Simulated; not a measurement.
# O2TiNa, LDA: a self-consistent calculation at fixed positions

Program: an electronic-structure code (development build), plane waves with its own PAW datasets. The cell is a known structure type with other elements put in, at an estimated volume. It was generated, and needn't be a real material.

## Input

Lengths are in Å, energies in eV and positions fractional. Keys for the starting density, mixing and convergence are left out.

```yaml
crystal:
  lattice:
    - [0.0, 2.9176014, 0.0]
    - [2.71867453, -1.4588007, 0.0]
    - [-0.72158609, 1.4588007, -5.34145491]
  atoms:
    - { symbol: O, position: [0.278, 0.761, 0.205] }
    - { symbol: O, position: [0.722, 0.239, 0.795] }
    - { symbol: Ti, position: [0.0, 0.0, 0.0] }
    - { symbol: Na, position: [0.5, 0.5, 0.5] }
kpoints:
  mp_grid: { grid: [7, 7, 4], shift: [0.5, 0.5, 0.0] }
magnetization:
  spin_polarized: false
scf:
  occupations: { method: fermi_dirac }
  lower_state_search: "off"
hamiltonian:
  pseudopotentials: { kind: paw }
  xc: lda
basis:
  ecutwfc: 420
```

## Result

- Free energy: -5032.5734 eV per cell, -1258.1434 eV per atom (its zero depends on the PAW datasets)
- Energy extrapolated to zero smearing: -5032.5332 eV per cell
- Valence electrons: 33
- k-points at the start of the run: 99
- Spin: not polarised

Electrons near each atom are the smooth valence density's integral over a sphere (radii in Å: O 0.95, Ti 1.40, Na 1.40). The spheres may overlap, only waves up to 11 Å⁻¹ are summed, and the values aren't ionic charges.

| Atom | Electrons |
|---|---|
| O 1 | 5.72 |
| O 2 | 5.72 |
| Ti 3 | 11.69 |
| Na 4 | 8.58 |

Long-wave Fourier components of the smooth valence density, as its integral over the cell times exp(-iG·r), in electrons:

| h k l | d, Å | Re | Im |
|---|---|---|---|
| 0 0 1 | 5.341 | 5.04 | 0.00 |
| 0 1 0 | 2.694 | 0.89 | 0.00 |
| 0 0 2 | 2.671 | 5.88 | 0.00 |
| 0 1 -1 | 2.546 | 5.04 | 0.00 |
| 1 0 0 | 2.532 | -1.28 | 0.00 |
| 1 -1 1 | 2.532 | -1.28 | 0.00 |
| 1 0 1 | 2.459 | 4.54 | 0.00 |
| 1 -1 0 | 2.459 | 4.54 | 0.00 |
| 0 1 1 | 2.286 | 18.5 | 0.00 |
| 1 0 -1 | 2.148 | 16.8 | 0.00 |
| 1 -1 2 | 2.148 | 16.8 | 0.00 |
| 0 1 -2 | 2.038 | -4.10 | 0.00 |
| 1 0 2 | 2.021 | -2.77 | 0.00 |
| 1 -1 -1 | 2.021 | -2.77 | 0.00 |

This state isn't known to be the ground state.
